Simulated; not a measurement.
# O8As4Se4, r2SCAN: a self-consistent calculation at fixed positions

Program: an electronic-structure code (development build), plane waves with its own PAW datasets. The cell is a known structure type with other elements put in, at an estimated volume. It was generated, and needn't be a real material.

## Input

Lengths are in Å, energies in eV and positions fractional. Keys for the starting density, mixing and convergence are left out.

```yaml
crystal:
  lattice:
    - [6.741743, 0.0, 0.0]
    - [0.0, 7.16212, 0.0]
    - [0.0, 0.0, 4.999256]
  atoms:
    - { symbol: O, position: [0.267, 0.0455, 0.25] }
    - { symbol: O, position: [0.733, 0.9545, 0.75] }
    - { symbol: O, position: [0.267, 0.4545, 0.75] }
    - { symbol: O, position: [0.733, 0.5455, 0.25] }
    - { symbol: As, position: [0.1463, 0.8635, 0.25] }
    - { symbol: As, position: [0.8537, 0.1365, 0.75] }
    - { symbol: As, position: [0.1463, 0.6365, 0.75] }
    - { symbol: As, position: [0.8537, 0.3635, 0.25] }
    - { symbol: Se, position: [0.3615, 0.3967, 0.25] }
    - { symbol: Se, position: [0.6385, 0.6033, 0.75] }
    - { symbol: Se, position: [0.3615, 0.1033, 0.75] }
    - { symbol: Se, position: [0.6385, 0.8967, 0.25] }
    - { symbol: O, position: [0.266, 0.75, 0.0] }
    - { symbol: O, position: [0.734, 0.25, 0.5] }
    - { symbol: O, position: [0.734, 0.25, 0.0] }
    - { symbol: O, position: [0.266, 0.75, 0.5] }
kpoints:
  mp_grid: { grid: [3, 3, 4], shift: [0.0, 0.0, 0.0] }
magnetization:
  spin_polarized: false
scf:
  occupations: { method: fermi_dirac }
  lower_state_search: "off"
hamiltonian:
  pseudopotentials: { kind: paw }
  xc: r2scan
basis:
  ecutwfc: 500
```

## Result

- Free energy: -45895.4552 eV per cell, -2868.4660 eV per atom (its zero depends on the PAW datasets)
- Energy extrapolated to zero smearing: -45895.2633 eV per cell
- Valence electrons: 172
- k-points at the start of the run: 12
- Spin: not polarised

Electrons near each atom are the smooth valence density's integral over a sphere (radii in Å: O 0.95, As 1.40, Se 1.40). The spheres may overlap, only waves up to 11 Å⁻¹ are summed, and the values aren't ionic charges.

| Atom | Electrons |
|---|---|
| O 1 | 5.93 |
| O 2 | 5.93 |
| O 3 | 5.93 |
| O 4 | 5.93 |
| As 5 | 16.75 |
| As 6 | 16.75 |
| As 7 | 16.75 |
| As 8 | 16.75 |
| Se 9 | 14.47 |
| Se 10 | 14.47 |
| Se 11 | 14.47 |
| Se 12 | 14.47 |
| O 13 | 5.97 |
| O 14 | 5.97 |
| O 15 | 5.97 |
| O 16 | 5.97 |

Long-wave Fourier components of the smooth valence density, as its integral over the cell times exp(-iG·r), in electrons:

| h k l | d, Å | Re | Im |
|---|---|---|---|
| 1 0 0 | 6.742 | -9.55 | 0.00 |
| 1 1 0 | 4.909 | 20.1 | 0.00 |
| 1 -1 0 | 4.909 | -20.1 | 0.00 |
| 0 2 0 | 3.581 | 3.34 | 0.00 |
| 1 1 1 | 3.503 | -12.2 | 0.00 |
| 1 1 -1 | 3.503 | 12.2 | 0.00 |
| 1 -1 1 | 3.503 | -12.2 | 0.00 |
| 1 -1 -1 | 3.503 | 12.2 | 0.00 |
| 2 0 0 | 3.371 | -55.7 | 0.00 |
| 1 2 0 | 3.163 | -11.1 | 0.00 |
| 1 -2 0 | 3.163 | -11.1 | 0.00 |
| 2 1 0 | 3.050 | 52.2 | 0.00 |
| 2 -1 0 | 3.050 | -52.2 | 0.00 |
| 0 2 1 | 2.911 | 69.7 | 0.00 |

This state isn't known to be the ground state.
